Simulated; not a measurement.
# H2BaGa2, r2SCAN: a self-consistent calculation at fixed positions

Program: an electronic-structure code (development build), plane waves with its own PAW datasets. The cell matches entry 4123998 of the Crystallography Open Database, at 1.019 times its volume per atom.

## Input

Lengths are in Å, energies in eV and positions fractional. Keys for the starting density, mixing and convergence are left out.

```yaml
crystal:
  lattice:
    - [2.278676, 3.94678, 0.0]
    - [-2.278676, 3.94678, 0.0]
    - [0.0, 0.0, 4.930204]
  atoms:
    - { symbol: H, position: [0.3333, 0.3334, 0.1232] }
    - { symbol: H, position: [0.6667, 0.6666, 0.8768] }
    - { symbol: Ba, position: [0.0, 0.0, 0.0] }
    - { symbol: Ga, position: [0.3333, 0.3334, 0.468] }
    - { symbol: Ga, position: [0.6667, 0.6666, 0.532] }
kpoints:
  mp_grid: { grid: [5, 5, 4], shift: [0.0, 0.0, 0.0] }
magnetization:
  spin_polarized: false
scf:
  occupations: { method: fermi_dirac, width: 0.0382 }
  lower_state_search: "off"
hamiltonian:
  pseudopotentials: { kind: paw }
  xc: r2scan
basis:
  ecutwfc: 500
```

## Result

- Free energy: -13579.6151 eV per cell, -2715.9230 eV per atom (its zero depends on the PAW datasets)
- Energy extrapolated to zero smearing: -13579.6135 eV per cell
- Valence electrons: 38
- k-points at the start of the run: 33
- Spin: not polarised

Electrons near each atom are the smooth valence density's integral over a sphere (radii in Å: H 0.66, Ba 1.40, Ga 1.40). The spheres may overlap, only waves up to 11 Å⁻¹ are summed, and the values aren't ionic charges.

| Atom | Electrons |
|---|---|
| H 1 | 0.68 |
| H 2 | 0.68 |
| Ba 3 | 7.35 |
| Ga 4 | 12.11 |
| Ga 5 | 12.11 |

Long-wave Fourier components of the smooth valence density, as its integral over the cell times exp(-iG·r), in electrons:

| h k l | d, Å | Re | Im |
|---|---|---|---|
| 0 0 1 | 4.930 | -14.3 | 0.00 |
| 0 1 0 | 3.947 | -6.13 | 0.00 |
| 1 0 0 | 3.947 | -6.12 | 0.00 |
| 1 1 0 | 3.947 | -6.12 | 0.00 |
| 0 1 1 | 3.081 | 8.00 | 0.00 |
| 0 1 -1 | 3.081 | 16.2 | 0.00 |
| 1 0 1 | 3.081 | 7.99 | 0.00 |
| 1 0 -1 | 3.081 | 16.2 | 0.00 |
| 1 1 1 | 3.081 | 16.2 | 0.00 |
| 1 1 -1 | 3.081 | 7.99 | 0.00 |
| 0 0 2 | 2.465 | 17.2 | 0.00 |
| 1 -1 0 | 2.279 | 18.0 | 0.00 |
| 1 2 0 | 2.279 | 18.0 | 0.00 |
| 2 1 0 | 2.279 | 18.0 | 0.00 |

This state isn't known to be the ground state.
